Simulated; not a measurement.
# O2H2Ca, a composed functional: a self-consistent calculation at fixed positions

Program: an electronic-structure code (development build), plane waves with its own PAW datasets. The cell matches entry 1001769 of the Crystallography Open Database, at 0.973 times its volume per atom.

## Input

Lengths are in Å, energies in eV and positions fractional. Keys for the starting density, mixing and convergence are left out.

```yaml
crystal:
  lattice:
    - [3.55664211, 0.0, 0.0]
    - [-1.77832106, 3.0801472, 0.0]
    - [0.0, 0.0, 4.86672316]
  atoms:
    - { symbol: O, position: [0.3333, 0.6667, 0.7659] }
    - { symbol: O, position: [0.6667, 0.3333, 0.2341] }
    - { symbol: H, position: [0.3333, 0.6667, 0.5715] }
    - { symbol: H, position: [0.6667, 0.3333, 0.4285] }
    - { symbol: Ca, position: [0.0, 0.0, 0.0] }
kpoints:
  mp_grid: { grid: [6, 6, 4], shift: [0.0, 0.0, 0.0] }
magnetization:
  spin_polarized: false
scf:
  occupations: { method: fermi_dirac }
  lower_state_search: "off"
hamiltonian:
  pseudopotentials: { kind: paw }
  xc: { exchange: r2scan, correlation: pbesol }
basis:
  ecutwfc: 500
```

## Result

- Free energy: -3002.1182 eV per cell, -600.4236 eV per atom (its zero depends on the PAW datasets)
- Energy extrapolated to zero smearing: -3002.1182 eV per cell
- Valence electrons: 24
- k-points at the start of the run: 47
- Spin: not polarised

Electrons near each atom are the smooth valence density's integral over a sphere (radii in Å: O 0.95, H 0.66, Ca 1.40). The spheres may overlap, only waves up to 11 Å⁻¹ are summed, and the values aren't ionic charges.

| Atom | Electrons |
|---|---|
| O 1 | 5.92 |
| O 2 | 5.92 |
| H 3 | 1.12 |
| H 4 | 1.12 |
| Ca 5 | 8.58 |

Long-wave Fourier components of the smooth valence density, as its integral over the cell times exp(-iG·r), in electrons:

| h k l | d, Å | Re | Im |
|---|---|---|---|
| 0 0 1 | 4.867 | 7.46 | 0.00 |
| 1 0 0 | 3.080 | 0.57 | 0.00 |
| 0 1 0 | 3.080 | 0.57 | 0.00 |
| 1 -1 0 | 3.080 | 0.56 | 0.00 |
| 1 0 1 | 2.603 | 12.5 | 0.00 |
| 1 0 -1 | 2.603 | -2.52 | 0.00 |
| 0 1 1 | 2.603 | -2.52 | 0.00 |
| 0 1 -1 | 2.603 | 12.5 | 0.00 |
| 1 -1 1 | 2.603 | -2.51 | 0.00 |
| 1 -1 -1 | 2.603 | 12.5 | 0.00 |
| 0 0 2 | 2.433 | -2.63 | 0.00 |
| 1 0 2 | 1.909 | 6.56 | 0.00 |
| 1 0 -2 | 1.909 | 5.46 | 0.00 |
| 0 1 2 | 1.909 | 5.46 | 0.00 |

This state isn't known to be the ground state.
